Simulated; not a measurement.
# SmSbInO6, PBE: a self-consistent calculation at fixed positions

Program: an electronic-structure code (development build), plane waves with its own PAW datasets. The cell is a crystal's, with a point defect. It was generated, and needn't be a real material.

## Input

Lengths are in Å, energies in eV and positions fractional. Keys for the starting density, mixing and convergence are left out.

```yaml
crystal:
  lattice:
    - [2.635081, 4.579937, -0.020843]
    - [-2.55718, 4.534961, -0.00801]
    - [-0.013019, -0.016901, 5.212882]
  atoms:
    - { symbol: Sm, position: [0.998522, 0.013552, 0.006184] }
    - { symbol: Sb, position: [0.312013, 0.356021, 0.488084] }
    - { symbol: In, position: [0.678975, 0.648422, 0.492799] }
    - { symbol: O, position: [0.37693, 0.617621, 0.28755] }
    - { symbol: O, position: [0.003049, 0.374057, 0.297774] }
    - { symbol: O, position: [0.633345, 0.98943, 0.281988] }
    - { symbol: O, position: [0.000504, 0.630038, 0.688217] }
    - { symbol: O, position: [0.600201, 0.380345, 0.719351] }
    - { symbol: O, position: [0.391283, 0.976003, 0.712971] }
kpoints:
  mp_grid: { grid: [4, 4, 4], shift: [0.5, 0.5, 0.5] }
magnetization:
  spin_polarized: false
scf:
  occupations: { method: fermi_dirac }
  lower_state_search: "off"
hamiltonian:
  pseudopotentials: { kind: paw }
  xc: pbe
basis:
  ecutwfc: 420
```

## Result

- Free energy: -23725.2878 eV per cell, -2636.1431 eV per atom (its zero depends on the PAW datasets)
- Energy extrapolated to zero smearing: -23724.9143 eV per cell
- Valence electrons: 80
- k-points at the start of the run: 32
- Spin: not polarised

Electrons near each atom are the smooth valence density's integral over a sphere (radii in Å: Sm 1.40, Sb 1.40, In 1.40, O 0.95). The spheres may overlap, only waves up to 11 Å⁻¹ are summed, and the values aren't ionic charges.

| Atom | Electrons |
|---|---|
| Sm 1 | 13.42 |
| Sb 2 | 14.33 |
| In 3 | 12.82 |
| O 4 | 5.81 |
| O 5 | 5.89 |
| O 6 | 5.68 |
| O 7 | 5.84 |
| O 8 | 5.72 |
| O 9 | 5.65 |

Long-wave Fourier components of the smooth valence density, as its integral over the cell times exp(-iG·r), in electrons:

| h k l | d, Å | Re | Im |
|---|---|---|---|
| 0 0 1 | 5.213 | -18.4 | -1.95 |
| 1 1 0 | 4.557 | -2.86 | 1.07 |
| 1 0 0 | 4.545 | -2.19 | -1.57 |
| 0 1 0 | 4.478 | -5.92 | -0.72 |
| 1 1 -1 | 3.442 | 19.8 | -2.69 |
| 1 0 -1 | 3.438 | 16.6 | 2.73 |
| 1 1 1 | 3.420 | 19.9 | -1.37 |
| 1 0 1 | 3.413 | 16.5 | 0.65 |
| 0 1 1 | 3.399 | 21.2 | -0.26 |
| 0 1 -1 | 3.395 | 22.8 | -1.07 |
| 2 1 0 | 2.642 | 9.79 | -0.61 |
| 0 0 2 | 2.606 | 0.72 | 0.73 |
| 1 2 0 | 2.603 | 10.3 | -2.55 |
| 1 -1 0 | 2.596 | 10.7 | 2.77 |

This state isn't known to be the ground state.
